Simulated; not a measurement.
# Tm2Co4, r2SCAN: a self-consistent calculation at fixed positions

Program: an electronic-structure code (development build), plane waves with its own PAW datasets. The cell is strained, with displaced atoms. It was generated, and needn't be a real material.

## Input

Lengths are in Å, energies in eV and positions fractional. Keys for the starting density, mixing and convergence are left out.

```yaml
crystal:
  lattice:
    - [0.048242, 3.583524, 3.623555]
    - [3.691681, -0.014122, 3.685919]
    - [3.696081, 3.650289, -0.018522]
  atoms:
    - { symbol: Tm, position: [0.058279, 0.997928, 0.960342] }
    - { symbol: Tm, position: [0.235766, 0.298389, 0.256462] }
    - { symbol: Co, position: [0.594514, 0.630984, 0.665568] }
    - { symbol: Co, position: [0.152788, 0.622257, 0.612368] }
    - { symbol: Co, position: [0.66147, 0.644486, 0.09291] }
    - { symbol: Co, position: [0.656484, 0.10916, 0.616454] }
kpoints:
  mp_grid: { grid: [4, 4, 4], shift: [0.0, 0.5, 0.5] }
magnetization:
  spin_polarized: false
scf:
  occupations: { method: fermi_dirac, width: 0.0357 }
  lower_state_search: standard
hamiltonian:
  pseudopotentials: { kind: paw }
  xc: r2scan
basis:
  ecutwfc: 500
```

## Result

- Free energy: -46367.8578 eV per cell, -7727.9763 eV per atom (its zero depends on the PAW datasets)
- Energy extrapolated to zero smearing: -46367.7778 eV per cell
- Valence electrons: 114
- k-points at the start of the run: 32
- Spin: not polarised

Electrons near each atom are the smooth valence density's integral over a sphere (radii in Å: Tm 1.40, Co 1.39). The spheres may overlap, only waves up to 11 Å⁻¹ are summed, and the values aren't ionic charges.

| Atom | Electrons |
|---|---|
| Tm 1 | 21.01 |
| Tm 2 | 20.97 |
| Co 3 | 16.69 |
| Co 4 | 16.68 |
| Co 5 | 16.63 |
| Co 6 | 16.62 |

Long-wave Fourier components of the smooth valence density, as its integral over the cell times exp(-iG·r), in electrons:

| h k l | d, Å | Re | Im |
|---|---|---|---|
| 0 0 1 | 4.252 | 0.16 | 9.71 |
| 0 1 0 | 4.245 | -5.03 | 5.53 |
| 1 1 1 | 4.223 | 0.96 | -2.66 |
| 1 0 0 | 4.149 | -0.48 | -4.43 |
| 0 1 1 | 3.669 | -5.45 | 10.9 |
| 1 1 0 | 3.663 | 0.21 | -1.55 |
| 1 0 1 | 3.623 | -1.25 | -2.78 |
| 1 2 1 | 2.608 | 26.2 | -11.8 |
| 0 1 -1 | 2.605 | 28.2 | -2.16 |
| 1 1 2 | 2.597 | 28.7 | 1.45 |
| 1 0 -1 | 2.577 | 25.7 | 3.48 |
| 1 -1 0 | 2.559 | 26.7 | 7.18 |
| 2 1 1 | 2.548 | 25.8 | -13.9 |
| 1 2 0 | 2.225 | 33.8 | 19.4 |

This state isn't known to be the ground state.
